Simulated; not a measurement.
# Gd2O4Rb2, r2SCAN: a self-consistent calculation at fixed positions

Program: an electronic-structure code (development build), plane waves with its own PAW datasets. The cell is strained, with displaced atoms. It was generated, and needn't be a real material.

## Input

Lengths are in Å, energies in eV and positions fractional. Keys for the starting density, mixing and convergence are left out.

```yaml
crystal:
  lattice:
    - [5.426581, 3.10578, -0.012212]
    - [-1.812122, 3.11143, -0.022208]
    - [1.818054, 0.993396, 6.594821]
  atoms:
    - { symbol: Gd, position: [0.994577, 0.489405, 0.49996] }
    - { symbol: Gd, position: [0.495181, 0.009405, 0.495853] }
    - { symbol: O, position: [0.268814, 0.490833, 0.665259] }
    - { symbol: O, position: [0.789892, 0.99662, 0.652446] }
    - { symbol: O, position: [0.224399, 0.011007, 0.347755] }
    - { symbol: O, position: [0.715637, 0.501595, 0.346985] }
    - { symbol: Rb, position: [0.99242, 0.982087, 0.009535] }
    - { symbol: Rb, position: [0.498332, 0.489378, 0.00253] }
kpoints:
  mp_grid: { grid: [3, 5, 3], shift: [0.0, 0.0, 0.0] }
magnetization:
  spin_polarized: false
scf:
  occupations: { method: fermi_dirac, width: 0.015 }
  lower_state_search: standard
hamiltonian:
  pseudopotentials: { kind: paw }
  xc: r2scan
basis:
  ecutwfc: 500
```

## Result

- Free energy: -27517.3904 eV per cell, -3439.6738 eV per atom (its zero depends on the PAW datasets)
- Energy extrapolated to zero smearing: -27517.3854 eV per cell
- Valence electrons: 78
- k-points at the start of the run: 23
- Spin: not polarised

Electrons near each atom are the smooth valence density's integral over a sphere (radii in Å: Gd 1.40, O 0.95, Rb 1.40). The spheres may overlap, only waves up to 11 Å⁻¹ are summed, and the values aren't ionic charges.

| Atom | Electrons |
|---|---|
| Gd 1 | 15.94 |
| Gd 2 | 15.92 |
| O 3 | 5.66 |
| O 4 | 5.68 |
| O 5 | 5.69 |
| O 6 | 5.69 |
| Rb 7 | 7.48 |
| Rb 8 | 7.48 |

Long-wave Fourier components of the smooth valence density, as its integral over the cell times exp(-iG·r), in electrons:

| h k l | d, Å | Re | Im |
|---|---|---|---|
| 0 0 1 | 6.598 | -29.7 | -0.69 |
| 1 0 0 | 5.969 | 0.44 | 0.11 |
| 1 0 1 | 5.277 | 0.04 | 0.87 |
| 1 0 -1 | 3.888 | -0.60 | -0.95 |
| 0 1 0 | 3.600 | -0.01 | -1.76 |
| 1 0 2 | 3.339 | 0.27 | -0.93 |
| 0 0 2 | 3.299 | 24.3 | 0.23 |
| 0 1 -1 | 3.177 | -0.30 | 2.48 |
| 0 1 1 | 3.144 | -0.44 | 1.16 |
| 1 -1 0 | 3.088 | -8.53 | -1.14 |
| 2 0 1 | 3.086 | -8.63 | -1.51 |
| 1 1 0 | 3.078 | -10.0 | 0.24 |
| 1 -1 1 | 2.992 | 11.9 | 0.35 |
| 2 0 0 | 2.984 | 12.1 | 1.73 |

This state isn't known to be the ground state.
